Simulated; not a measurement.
# CuBr, PBE: a self-consistent calculation at fixed positions

Program: an electronic-structure code (development build), plane waves with its own PAW datasets. The cell matches entry 1010076 of the Crystallography Open Database, at 0.970 times its volume per atom.

## Input

Lengths are in Å, energies in eV and positions fractional. Keys for the starting density, mixing and convergence are left out.

```yaml
crystal:
  lattice:
    - [0.0, 2.880914, 2.880914]
    - [2.880914, 0.0, 2.880914]
    - [2.880914, 2.880914, 0.0]
  atoms:
    - { symbol: Cu, position: [0.0, 0.0, 0.0] }
    - { symbol: Br, position: [0.25, 0.25, 0.25] }
kpoints:
  mp_grid: { grid: [5, 5, 5], shift: [0.0, 0.0, 0.0] }
magnetization:
  spin_polarized: false
scf:
  occupations: { method: fermi_dirac, width: 0.0218 }
  lower_state_search: "off"
hamiltonian:
  pseudopotentials: { kind: paw }
  xc: pbe
basis:
  ecutwfc: 420
```

## Result

- Free energy: -9408.8257 eV per cell, -4704.4129 eV per atom (its zero depends on the PAW datasets)
- Energy extrapolated to zero smearing: -9408.8257 eV per cell
- Valence electrons: 26
- k-points at the start of the run: 10
- Spin: not polarised

Electrons near each atom are the smooth valence density's integral over a sphere (radii in Å: Cu 1.40, Br 1.40). The spheres may overlap, only waves up to 11 Å⁻¹ are summed, and the values aren't ionic charges.

| Atom | Electrons |
|---|---|
| Cu 1 | 18.38 |
| Br 2 | 6.14 |

Long-wave Fourier components of the smooth valence density, as its integral over the cell times exp(-iG·r), in electrons:

| h k l | d, Å | Re | Im |
|---|---|---|---|
| 0 0 1 | 3.327 | 15.2 | -3.35 |
| 0 1 0 | 3.327 | 15.2 | -3.35 |
| 1 0 0 | 3.327 | 15.2 | -3.35 |
| 1 1 1 | 3.327 | 15.2 | 3.35 |
| 0 1 1 | 2.881 | 11.7 | 0.00 |
| 1 0 1 | 2.881 | 11.7 | 0.00 |
| 1 1 0 | 2.881 | 11.7 | 0.00 |
| 0 1 -1 | 2.037 | 12.5 | 0.00 |
| 1 0 -1 | 2.037 | 12.5 | 0.00 |
| 1 1 2 | 2.037 | 12.5 | 0.00 |
| 1 2 1 | 2.037 | 12.5 | 0.00 |
| 1 -1 0 | 2.037 | 12.5 | 0.00 |
| 2 1 1 | 2.037 | 12.5 | 0.00 |
| 1 1 -1 | 1.737 | 10.1 | -0.22 |

This state isn't known to be the ground state.
